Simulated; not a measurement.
# Os6N8, a composed functional: a self-consistent calculation at fixed positions

Program: an electronic-structure code (development build), plane waves with its own PAW datasets. The cell is a known structure type with other elements put in, at an estimated volume. It was generated, and needn't be a real material.

## Input

Lengths are in Å, energies in eV and positions fractional. Keys for the starting density, mixing and convergence are left out.

```yaml
crystal:
  lattice:
    - [0.0, 3.736757, 3.736757]
    - [3.736757, 0.0, 3.736757]
    - [3.736757, 3.736757, 0.0]
  atoms:
    - { symbol: Os, position: [0.625, 0.625, 0.625] }
    - { symbol: Os, position: [0.125, 0.625, 0.625] }
    - { symbol: Os, position: [0.625, 0.625, 0.125] }
    - { symbol: Os, position: [0.625, 0.125, 0.625] }
    - { symbol: "N", position: [0.3808, 0.3808, 0.3808] }
    - { symbol: "N", position: [0.3924, 0.8692, 0.8692] }
    - { symbol: "N", position: [0.3808, 0.3808, 0.8576] }
    - { symbol: "N", position: [0.8692, 0.3924, 0.8692] }
    - { symbol: "N", position: [0.8576, 0.3808, 0.3808] }
    - { symbol: "N", position: [0.8692, 0.8692, 0.8692] }
    - { symbol: "N", position: [0.3808, 0.8576, 0.3808] }
    - { symbol: "N", position: [0.8692, 0.8692, 0.3924] }
    - { symbol: Os, position: [0.0, 0.0, 0.0] }
    - { symbol: Os, position: [0.25, 0.25, 0.25] }
kpoints:
  mp_grid: { grid: [4, 4, 4], shift: [0.0, 0.0, 0.0] }
magnetization:
  spin_polarized: false
scf:
  occupations: { method: cold, width: 0.0766 }
  lower_state_search: "off"
hamiltonian:
  pseudopotentials: { kind: paw }
  xc: { exchange: b88, correlation: pbe }
basis:
  ecutwfc: 420
```

## Result

- Free energy: -71575.2795 eV per cell, -5112.5200 eV per atom (its zero depends on the PAW datasets)
- Energy extrapolated to zero smearing: -71575.2746 eV per cell
- Valence electrons: 136
- k-points at the start of the run: 8
- Spin: not polarised

Electrons near each atom are the smooth valence density's integral over a sphere (radii in Å: Os 1.40, N 1.02). The spheres may overlap, only waves up to 11 Å⁻¹ are summed, and the values aren't ionic charges.

| Atom | Electrons |
|---|---|
| Os 1 | 17.93 |
| Os 2 | 17.93 |
| Os 3 | 17.93 |
| Os 4 | 17.93 |
| N 5 | 6.18 |
| N 6 | 6.18 |
| N 7 | 6.18 |
| N 8 | 6.18 |
| N 9 | 6.18 |
| N 10 | 6.18 |
| N 11 | 6.18 |
| N 12 | 6.18 |
| Os 13 | 17.82 |
| Os 14 | 17.82 |

Long-wave Fourier components of the smooth valence density, as its integral over the cell times exp(-iG·r), in electrons:

| h k l | d, Å | Re | Im |
|---|---|---|---|
| 1 1 1 | 4.315 | -6.23 | -6.23 |
| 0 1 0 | 4.315 | -6.23 | 6.23 |
| 1 0 0 | 4.315 | -6.23 | 6.23 |
| 0 0 1 | 4.315 | -6.23 | 6.23 |
| 1 1 2 | 2.642 | 15.9 | 0.00 |
| 1 2 1 | 2.642 | 15.9 | 0.00 |
| 1 -1 0 | 2.642 | 15.9 | 0.00 |
| 2 1 1 | 2.642 | 15.9 | 0.00 |
| 0 1 -1 | 2.642 | 15.9 | 0.00 |
| 1 0 -1 | 2.642 | 15.9 | 0.00 |
| 0 2 1 | 2.253 | 15.2 | 15.2 |
| 1 2 2 | 2.253 | 15.2 | -15.2 |
| 2 0 1 | 2.253 | 15.2 | 15.2 |
| 2 1 2 | 2.253 | 15.2 | -15.2 |

This state isn't known to be the ground state.
